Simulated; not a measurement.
# O3Cu2Sr, a composed functional: a self-consistent calculation at fixed positions

Program: an electronic-structure code (development build), plane waves with its own PAW datasets. The cell is strained, with displaced atoms. It was generated, and needn't be a real material.

## Input

Lengths are in Å, energies in eV and positions fractional. Keys for the starting density, mixing and convergence are left out.

```yaml
crystal:
  lattice:
    - [4.029023, -0.086218, -0.013743]
    - [2.141306, -5.658986, -0.094883]
    - [0.012209, -0.053168, -3.423962]
  atoms:
    - { symbol: O, position: [0.541028, 0.961891, 0.9788] }
    - { symbol: Cu, position: [0.31812, 0.342185, 0.004945] }
    - { symbol: Cu, position: [0.703763, 0.667504, 0.956559] }
    - { symbol: O, position: [0.154194, 0.666408, 0.998065] }
    - { symbol: O, position: [0.846627, 0.367286, 0.05609] }
    - { symbol: Sr, position: [0.972981, 0.021222, 0.515857] }
kpoints:
  mp_grid: { grid: [3, 2, 4], shift: [0, 0, 0] }
magnetization:
  spin_polarized: false
scf:
  occupations: { method: gaussian, width: 0.054 }
hamiltonian:
  pseudopotentials: { kind: paw }
  xc:
    exchange: pbe
    correlation: pbe
    exx: { coeff: 0.146, omega: 0.147 }
basis:
  ecutwfc: 420
```

## Result

The hybrid ran on the mesh above. Its free energy and density were then corrected to a 5×3×5 mesh, by adding the change that a PBE run showed between the two meshes.

- Free energy: -18495.3313 eV per cell, -3082.5552 eV per atom (its zero depends on the PAW datasets)
- Valence electrons: 66
- k-points at the start of the run: 14
- Spin: not polarised

Electrons near each atom are the smooth valence density's integral over a sphere (radii in Å: O 0.95, Cu 1.40, Sr 1.40). The spheres may overlap, only waves up to 11 Å⁻¹ are summed, and the values aren't ionic charges.

| Atom | Electrons |
|---|---|
| O 1 | 5.81 |
| Cu 2 | 19.16 |
| Cu 3 | 20.44 |
| O 4 | 5.70 |
| O 5 | 5.78 |
| Sr 6 | 8.13 |

Long-wave Fourier components of the smooth valence density, as its integral over the cell times exp(-iG·r), in electrons:

| h k l | d, Å | Re | Im |
|---|---|---|---|
| 0 1 0 | 5.610 | -11.6 | 1.58 |
| 1 1 0 | 3.843 | -15.2 | 1.89 |
| 1 0 0 | 3.738 | -4.43 | 3.00 |
| 0 0 1 | 3.423 | 38.8 | 3.20 |
| 0 1 1 | 2.963 | -24.9 | 2.71 |
| 0 1 -1 | 2.882 | -14.6 | 1.92 |
| 0 2 0 | 2.805 | -7.32 | 2.25 |
| 1 2 0 | 2.802 | 19.6 | -3.20 |
| 1 -1 0 | 2.682 | 18.8 | 1.35 |
| 1 1 1 | 2.577 | -19.8 | -0.81 |
| 1 1 -1 | 2.536 | -22.6 | 4.62 |
| 1 0 -1 | 2.530 | -9.45 | 2.04 |
| 1 0 1 | 2.518 | -15.1 | -1.44 |
| 0 2 1 | 2.203 | -8.44 | 2.97 |

This state isn't known to be the ground state.
